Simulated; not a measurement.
# Ti7Ru7, a composed functional: a self-consistent calculation at fixed positions

Program: an electronic-structure code (development build), plane waves with its own PAW datasets. The cell is a slab in vacuum. It was generated, and needn't be a real material.

## Input

Lengths are in Å, energies in eV and positions fractional. Keys for the starting density, mixing and convergence are left out.

```yaml
crystal:
  lattice:
    - [4.23293, 0.0, 0.0]
    - [-0.015082, 3.014357, 0.0]
    - [0.0, 0.0, 29.85704571]
  atoms:
    - { symbol: Ti, position: [0.755879, 0.485514, 0.28468992] }
    - { symbol: Ti, position: [0.249513, 0.504892, 0.35871825] }
    - { symbol: Ti, position: [0.750181, 0.48895, 0.42932223] }
    - { symbol: Ti, position: [0.259214, 0.488541, 0.49885632] }
    - { symbol: Ti, position: [0.753341, 0.496942, 0.57099471] }
    - { symbol: Ti, position: [0.244496, 0.481147, 0.63956958] }
    - { symbol: Ti, position: [0.768894, 0.496564, 0.71467367] }
    - { symbol: Ru, position: [0.25189, 0.988512, 0.28655134] }
    - { symbol: Ru, position: [0.756456, 0.013342, 0.3568149] }
    - { symbol: Ru, position: [0.259231, 0.989985, 0.42999637] }
    - { symbol: Ru, position: [0.760571, 0.005121, 0.50030772] }
    - { symbol: Ru, position: [0.255789, 0.985355, 0.56998519] }
    - { symbol: Ru, position: [0.746115, 0.991089, 0.64040135] }
    - { symbol: Ru, position: [0.269345, 0.99365, 0.71531008] }
kpoints:
  mp_grid: { grid: [4, 6, 1], shift: [0.5, 0.5, 0.0] }
magnetization:
  spin_polarized: false
scf:
  occupations: { method: fermi_dirac }
  lower_state_search: "off"
hamiltonian:
  pseudopotentials: { kind: paw }
  xc: { exchange: { pbe: 0.23, rpbe: 0.77 }, correlation: pbe }
efield:
  axis: 3
  dipole_correction: true
basis:
  ecutwfc: 420
```

## Result

- Free energy: -58716.7873 eV per cell, -4194.0562 eV per atom (its zero depends on the PAW datasets)
- Energy extrapolated to zero smearing: -58716.6515 eV per cell
- Valence electrons: 196
- k-points at the start of the run: 12
- Spin: not polarised

Electrons near each atom are the smooth valence density's integral over a sphere (radii in Å: Ti 1.40, Ru 1.40). The spheres may overlap, only waves up to 11 Å⁻¹ are summed, and the values aren't ionic charges.

| Atom | Electrons |
|---|---|
| Ti 1 | 11.11 |
| Ti 2 | 11.40 |
| Ti 3 | 11.43 |
| Ti 4 | 11.49 |
| Ti 5 | 11.49 |
| Ti 6 | 11.38 |
| Ti 7 | 11.07 |
| Ru 8 | 15.25 |
| Ru 9 | 15.45 |
| Ru 10 | 15.52 |
| Ru 11 | 15.51 |
| Ru 12 | 15.52 |
| Ru 13 | 15.46 |
| Ru 14 | 15.19 |

Long-wave Fourier components of the smooth valence density, as its integral over the cell times exp(-iG·r), in electrons:

| h k l | d, Å | Re | Im |
|---|---|---|---|
| 0 0 1 | 29.857 | -126 | -0.26 |
| 0 0 2 | 14.928 | 1.61 | 0.17 |
| 0 0 3 | 9.952 | 40.5 | 0.65 |
| 0 0 4 | 7.464 | 0.75 | -1.49 |
| 0 0 5 | 5.971 | -25.6 | 0.73 |
| 0 0 6 | 4.976 | -1.84 | 1.70 |
| 0 0 7 | 4.265 | 21.6 | -3.38 |
| 1 0 0 | 4.233 | -0.36 | -3.32 |
| 1 0 1 | 4.191 | 0.24 | -0.61 |
| 1 0 -1 | 4.191 | 0.32 | 1.01 |
| 1 0 2 | 4.072 | 0.35 | 3.47 |
| 1 0 -2 | 4.072 | -0.80 | 2.73 |
| 1 0 3 | 3.895 | -0.54 | 1.15 |
| 1 0 -3 | 3.895 | 1.17 | -0.28 |

This state isn't known to be the ground state.
